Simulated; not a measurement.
# RbZn4As3, PBE: a self-consistent calculation at fixed positions

Program: an electronic-structure code (development build), plane waves with its own PAW datasets. The cell matches entry 4326074 of the Crystallography Open Database, at 0.972 times its volume per atom.

## Input

Lengths are in Å, energies in eV and positions fractional. Keys for the starting density, mixing and convergence are left out.

```yaml
crystal:
  lattice:
    - [4.132579, 0.0, 0.0]
    - [0.0, 4.132579, 0.0]
    - [0.0, 0.0, 10.258632]
  atoms:
    - { symbol: Rb, position: [0.0, 0.0, 0.5] }
    - { symbol: Zn, position: [0.0, 0.5, 0.15912] }
    - { symbol: Zn, position: [0.5, 0.0, 0.15912] }
    - { symbol: Zn, position: [0.0, 0.5, 0.84088] }
    - { symbol: Zn, position: [0.5, 0.0, 0.84088] }
    - { symbol: As, position: [0.5, 0.5, 0.29233] }
    - { symbol: As, position: [0.5, 0.5, 0.70767] }
    - { symbol: As, position: [0.0, 0.0, 0.0] }
kpoints:
  mp_grid: { grid: [4, 4, 2], shift: [0.0, 0.0, 0.5] }
magnetization:
  spin_polarized: false
scf:
  occupations: { method: fermi_dirac }
  lower_state_search: "off"
hamiltonian:
  pseudopotentials: { kind: paw }
  xc: pbe
basis:
  ecutwfc: 420
```

## Result

- Free energy: -31113.9587 eV per cell, -3889.2448 eV per atom (its zero depends on the PAW datasets)
- Energy extrapolated to zero smearing: -31113.9424 eV per cell
- Valence electrons: 102
- k-points at the start of the run: 6
- Spin: not polarised

Electrons near each atom are the smooth valence density's integral over a sphere (radii in Å: Rb 1.40, Zn 1.40, As 1.40). The spheres may overlap, only waves up to 11 Å⁻¹ are summed, and the values aren't ionic charges.

| Atom | Electrons |
|---|---|
| Rb 1 | 7.42 |
| Zn 2 | 11.32 |
| Zn 3 | 11.32 |
| Zn 4 | 11.32 |
| Zn 5 | 11.32 |
| As 6 | 14.21 |
| As 7 | 14.21 |
| As 8 | 14.34 |

Long-wave Fourier components of the smooth valence density, as its integral over the cell times exp(-iG·r), in electrons:

| h k l | d, Å | Re | Im |
|---|---|---|---|
| 0 0 1 | 10.259 | 23.5 | 0.00 |
| 0 0 2 | 5.129 | -20.1 | 0.00 |
| 0 1 0 | 4.133 | -6.43 | 0.00 |
| 1 0 0 | 4.133 | -6.43 | 0.00 |
| 0 1 1 | 3.833 | 12.3 | 0.00 |
| 0 1 -1 | 3.833 | 12.3 | 0.00 |
| 1 0 1 | 3.833 | 12.3 | 0.00 |
| 1 0 -1 | 3.833 | 12.3 | 0.00 |
| 0 0 3 | 3.420 | -13.8 | 0.00 |
| 0 1 2 | 3.218 | 33.3 | 0.00 |
| 0 1 -2 | 3.218 | 33.3 | 0.00 |
| 1 0 2 | 3.218 | 33.3 | 0.00 |
| 1 0 -2 | 3.218 | 33.3 | 0.00 |
| 1 1 0 | 2.922 | 0.64 | 0.00 |

This state isn't known to be the ground state.
